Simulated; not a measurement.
# Nb2Ru2, r2SCANh: a self-consistent calculation at fixed positions

Program: an electronic-structure code (development build), plane waves with its own PAW datasets. The cell is strained, with displaced atoms. It was generated, and needn't be a real material.

## Input

Lengths are in Å, energies in eV and positions fractional. Keys for the starting density, mixing and convergence are left out.

```yaml
crystal:
  lattice:
    - [6.013128, 0.004082, 0.001545]
    - [0.002041, 3.00083, 0.00388]
    - [0.000871, 0.004372, 3.390352]
  atoms:
    - { symbol: Nb, position: [0.003024, 0.987481, 0.005666] }
    - { symbol: Nb, position: [0.498972, 0.998115, 0.993105] }
    - { symbol: Ru, position: [0.245978, 0.494557, 0.498864] }
    - { symbol: Ru, position: [0.748941, 0.498221, 0.502138] }
kpoints:
  mp_grid: { grid: [2, 4, 3], shift: [0, 0, 0] }
magnetization:
  spin_polarized: false
scf:
  occupations: { method: gaussian, width: 0.0339 }
hamiltonian:
  pseudopotentials: { kind: paw }
  xc: r2scanh
basis:
  ecutwfc: 500
```

## Result

The hybrid ran on the mesh above. Its free energy and density were then corrected to a 3×6×5 mesh, by adding the change that an r2SCAN run showed between the two meshes.

- Free energy: -20907.3836 eV per cell, -5226.8459 eV per atom (its zero depends on the PAW datasets)
- Valence electrons: 58
- k-points at the start of the run: 14
- Spin: not polarised

Electrons near each atom are the smooth valence density's integral over a sphere (radii in Å: Nb 1.40, Ru 1.40). The spheres may overlap, only waves up to 11 Å⁻¹ are summed, and the values aren't ionic charges.

| Atom | Electrons |
|---|---|
| Nb 1 | 11.53 |
| Nb 2 | 11.51 |
| Ru 3 | 15.47 |
| Ru 4 | 15.44 |

Long-wave Fourier components of the smooth valence density, as its integral over the cell times exp(-iG·r), in electrons:

| h k l | d, Å | Re | Im |
|---|---|---|---|
| 1 0 0 | 6.013 | 0.26 | -0.27 |
| 0 0 1 | 3.390 | -6.12 | 0.13 |
| 2 0 0 | 3.007 | -5.87 | -0.80 |
| 0 1 0 | 3.001 | -5.87 | 0.18 |
| 1 0 1 | 2.954 | -0.38 | -0.71 |
| 1 0 -1 | 2.953 | 0.03 | 0.35 |
| 1 1 0 | 2.687 | -0.37 | 0.24 |
| 1 -1 0 | 2.684 | 0.01 | -0.54 |
| 2 0 1 | 2.250 | 22.8 | 0.32 |
| 0 1 1 | 2.250 | 22.8 | 0.71 |
| 2 0 -1 | 2.249 | 22.8 | 0.33 |
| 0 1 -1 | 2.244 | 22.7 | 0.73 |
| 2 1 0 | 2.125 | 20.8 | 0.96 |
| 2 -1 0 | 2.123 | 20.7 | -0.35 |

This state isn't known to be the ground state.
